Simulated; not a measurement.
# NbCrF6, a composed functional: a self-consistent calculation at fixed positions

Program: an electronic-structure code (development build), plane waves with its own PAW datasets. The cell matches entry 4030623 of the Crystallography Open Database, at 1.033 times its volume per atom.

## Input

Lengths are in Å, energies in eV and positions fractional. Keys for the starting density, mixing and convergence are left out.

```yaml
crystal:
  lattice:
    - [-2.80013629, 2.80013629, 4.27232809]
    - [2.80013629, -2.80013629, 4.27232809]
    - [2.80013629, 2.80013629, -4.27232809]
  atoms:
    - { symbol: Nb, position: [0.0, 0.0, 0.0] }
    - { symbol: Cr, position: [0.5, 0.5, 0.0] }
    - { symbol: F, position: [0.244, 0.244, 0.488] }
    - { symbol: F, position: [0.244, 0.756, 0.0] }
    - { symbol: F, position: [0.756, 0.756, 0.512] }
    - { symbol: F, position: [0.756, 0.244, 0.0] }
    - { symbol: F, position: [0.216, 0.216, 0.0] }
    - { symbol: F, position: [0.784, 0.784, 0.0] }
kpoints:
  mp_grid: { grid: [4, 4, 5], shift: [0.0, 0.0, 0.0] }
magnetization:
  spin_polarized: true
scf:
  occupations: { method: fermi_dirac }
hamiltonian:
  pseudopotentials: { kind: paw }
  xc: { exchange: slater, correlation: pbe }
basis:
  ecutwfc: 420
```

## Result

- Free energy: -12404.0778 eV per cell, -1550.5097 eV per atom (its zero depends on the PAW datasets)
- Energy extrapolated to zero smearing: -12404.0050 eV per cell
- Valence electrons: 69
- k-points at the start of the run: 27
- Spin: collinear
- Total spin moment of the cell: about 3.7 μB

Electrons near each atom are the smooth valence density's integral over a sphere (radii in Å: Nb 1.40, Cr 1.40, F 0.96). The spheres may overlap, only waves up to 11 Å⁻¹ are summed, and the values aren't ionic charges. The spin moments are the program's own, from other spheres that don't overlap.

| Atom | Electrons | Spin moment, μB |
|---|---|---|
| Nb 1 | 12.62 | -0.19 |
| Cr 2 | 13.27 | 3.18 |
| F 3 | 6.73 | -0.01 |
| F 4 | 6.73 | -0.01 |
| F 5 | 6.73 | -0.01 |
| F 6 | 6.73 | -0.01 |
| F 7 | 6.73 | 0.02 |
| F 8 | 6.73 | 0.02 |

Long-wave Fourier components of the smooth valence density, as its integral over the cell times exp(-iG·r), in electrons:

| h k l | d, Å | Re | Im |
|---|---|---|---|
| 0 1 0 | 4.684 | 1.53 | 0.00 |
| 0 1 -1 | 4.684 | 1.53 | 0.00 |
| 1 0 0 | 4.684 | 1.53 | 0.00 |
| 1 0 -1 | 4.684 | 1.53 | 0.00 |
| 1 1 -1 | 4.272 | 33.5 | 0.00 |
| 0 0 1 | 3.960 | 31.4 | 0.00 |
| 1 -1 0 | 3.960 | 31.4 | 0.00 |
| 0 2 -1 | 2.904 | 5.92 | 0.00 |
| 1 1 0 | 2.904 | 5.92 | 0.00 |
| 1 1 -2 | 2.904 | 5.92 | 0.00 |
| 2 0 -1 | 2.904 | 5.92 | 0.00 |
| 1 -1 1 | 2.800 | 4.77 | 0.00 |
| 1 -1 -1 | 2.800 | 4.77 | 0.00 |
| 1 2 -2 | 2.539 | -7.97 | 0.00 |

This state isn't known to be the ground state.
